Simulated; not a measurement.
# O6H6Sm2, PBE: a self-consistent calculation at fixed positions

Program: an electronic-structure code (development build), plane waves with its own PAW datasets. The cell is a known structure type with other elements put in, then strained and with its atoms displaced. It was generated, and needn't be a real material.

## Input

Lengths are in Å, energies in eV and positions fractional. Keys for the starting density, mixing and convergence are left out.

```yaml
crystal:
  lattice:
    - [6.302181, -0.000978, 0.002467]
    - [-3.151937, 5.470121, -0.002388]
    - [0.001396, -0.000754, 3.569601]
  atoms:
    - { symbol: O, position: [0.391035, 0.306356, 0.243302] }
    - { symbol: O, position: [0.084414, 0.394608, 0.745189] }
    - { symbol: O, position: [0.689729, 0.083745, 0.252746] }
    - { symbol: O, position: [0.603154, 0.687339, 0.752595] }
    - { symbol: O, position: [0.91584, 0.604387, 0.24527] }
    - { symbol: O, position: [0.309844, 0.913153, 0.757235] }
    - { symbol: H, position: [0.262112, 0.144192, 0.26204] }
    - { symbol: H, position: [0.117484, 0.259245, 0.754254] }
    - { symbol: H, position: [0.856857, 0.112775, 0.248479] }
    - { symbol: H, position: [0.739553, 0.849112, 0.756714] }
    - { symbol: H, position: [0.887626, 0.740033, 0.250134] }
    - { symbol: H, position: [0.148367, 0.885574, 0.75435] }
    - { symbol: Sm, position: [0.331898, 0.667431, 0.252116] }
    - { symbol: Sm, position: [0.663339, 0.331237, 0.748337] }
kpoints:
  mp_grid: { grid: [4, 4, 5], shift: [0.0, 0.0, 0.0] }
magnetization:
  spin_polarized: false
scf:
  occupations: { method: fermi_dirac }
  lower_state_search: "off"
hamiltonian:
  pseudopotentials: { kind: paw }
  xc: pbe
basis:
  ecutwfc: 420
```

## Result

- Free energy: -19990.1397 eV per cell, -1427.8671 eV per atom (its zero depends on the PAW datasets)
- Energy extrapolated to zero smearing: -19989.4240 eV per cell
- Valence electrons: 74
- k-points at the start of the run: 42
- Spin: not polarised

Electrons near each atom are the smooth valence density's integral over a sphere (radii in Å: O 0.95, H 0.66, Sm 1.40). The spheres may overlap, only waves up to 11 Å⁻¹ are summed, and the values aren't ionic charges.

| Atom | Electrons |
|---|---|
| O 1 | 5.89 |
| O 2 | 5.85 |
| O 3 | 5.85 |
| O 4 | 5.88 |
| O 5 | 5.87 |
| O 6 | 5.89 |
| H 7 | 1.14 |
| H 8 | 1.04 |
| H 9 | 1.05 |
| H 10 | 1.11 |
| H 11 | 1.09 |
| H 12 | 1.13 |
| Sm 13 | 13.68 |
| Sm 14 | 13.68 |

Long-wave Fourier components of the smooth valence density, as its integral over the cell times exp(-iG·r), in electrons:

| h k l | d, Å | Re | Im |
|---|---|---|---|
| 0 1 0 | 5.470 | -14.0 | -0.05 |
| 1 -1 0 | 5.462 | -14.3 | -0.10 |
| 1 0 0 | 5.460 | -14.3 | -0.40 |
| 0 0 1 | 3.570 | 0.21 | 0.00 |
| 1 -2 0 | 3.157 | 7.03 | 0.28 |
| 1 1 0 | 3.156 | 6.88 | 0.22 |
| 2 -1 0 | 3.151 | 6.90 | 0.35 |
| 0 1 -1 | 2.990 | -6.90 | 0.37 |
| 1 -1 1 | 2.989 | 7.21 | -0.31 |
| 0 1 1 | 2.989 | 7.15 | 0.08 |
| 1 0 1 | 2.988 | -7.14 | -0.49 |
| 1 0 -1 | 2.987 | 6.88 | 0.20 |
| 1 -1 -1 | 2.987 | -6.76 | -0.63 |
| 0 2 0 | 2.735 | -9.46 | -0.24 |

This state isn't known to be the ground state.
